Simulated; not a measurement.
# BC2NAgHg2Ti, a composed functional: a self-consistent calculation at fixed positions

Program: an electronic-structure code (development build), plane waves with its own PAW datasets. The cell is a stack of two films. It was generated, and needn't be a real material.

## Input

Lengths are in Å, energies in eV and positions fractional. Keys for the starting density, mixing and convergence are left out.

```yaml
crystal:
  lattice:
    - [3.288486, -0.032456, -0.01408]
    - [0.033028, -3.400291, -0.081541]
    - [-0.039057, 0.222278, 9.371471]
  atoms:
    - { symbol: B, position: [0.989783, 0.771134, 0.027014] }
    - { symbol: C, position: [0.007905, 0.270681, 0.197423] }
    - { symbol: C, position: [0.505389, 0.265894, 0.143608] }
    - { symbol: "N", position: [0.488416, 0.766144, 0.085197] }
    - { symbol: Ag, position: [0.749206, 0.355041, 0.415868] }
    - { symbol: Hg, position: [0.234993, 0.869742, 0.417135] }
    - { symbol: Hg, position: [0.246119, 0.356331, 0.765179] }
    - { symbol: Ti, position: [0.746769, 0.845239, 0.76924] }
kpoints:
  mp_grid: { grid: [6, 5, 2], shift: [0.5, 0.0, 0.0] }
magnetization:
  spin_polarized: false
scf:
  occupations: { method: fermi_dirac }
  lower_state_search: "off"
hamiltonian:
  pseudopotentials: { kind: paw }
  xc:
    exchange: { pbe: { weight: 1.0, kappa: 1.097, mu: 0.1221 } }
    correlation: lyp
basis:
  ecutwfc: 420
```

## Result

- Free energy: -38262.8462 eV per cell, -4782.8558 eV per atom (its zero depends on the PAW datasets)
- Energy extrapolated to zero smearing: -38262.7579 eV per cell
- Valence electrons: 87
- k-points at the start of the run: 30
- Spin: not polarised

Electrons near each atom are the smooth valence density's integral over a sphere (radii in Å: B 1.15, C 1.06, N 1.02, Ag 1.40, Hg 1.40, Ti 1.40). The spheres may overlap, only waves up to 11 Å⁻¹ are summed, and the values aren't ionic charges.

| Atom | Electrons |
|---|---|
| B 1 | 2.62 |
| C 2 | 3.66 |
| C 3 | 3.66 |
| N 4 | 4.83 |
| Ag 5 | 18.92 |
| Hg 6 | 19.24 |
| Hg 7 | 19.24 |
| Ti 8 | 11.57 |

Long-wave Fourier components of the smooth valence density, as its integral over the cell times exp(-iG·r), in electrons:

| h k l | d, Å | Re | Im |
|---|---|---|---|
| 0 0 1 | 9.363 | -18.5 | 2.08 |
| 0 0 2 | 4.682 | -8.43 | 23.9 |
| 0 1 0 | 3.397 | -3.03 | -4.85 |
| 1 0 0 | 3.288 | -0.59 | -5.72 |
| 0 1 -1 | 3.243 | -2.24 | 6.59 |
| 0 1 1 | 3.146 | 0.59 | -1.33 |
| 0 0 3 | 3.121 | -9.34 | -48.9 |
| 1 0 -1 | 3.110 | -8.52 | -1.13 |
| 1 0 1 | 3.095 | 2.13 | 0.21 |
| 0 1 -2 | 2.814 | 3.44 | 7.67 |
| 1 0 -2 | 2.700 | -1.22 | 0.66 |
| 0 1 2 | 2.689 | 5.15 | 7.51 |
| 1 0 2 | 2.681 | -1.33 | 8.48 |
| 1 1 0 | 2.386 | 3.14 | -5.11 |

This state isn't known to be the ground state.
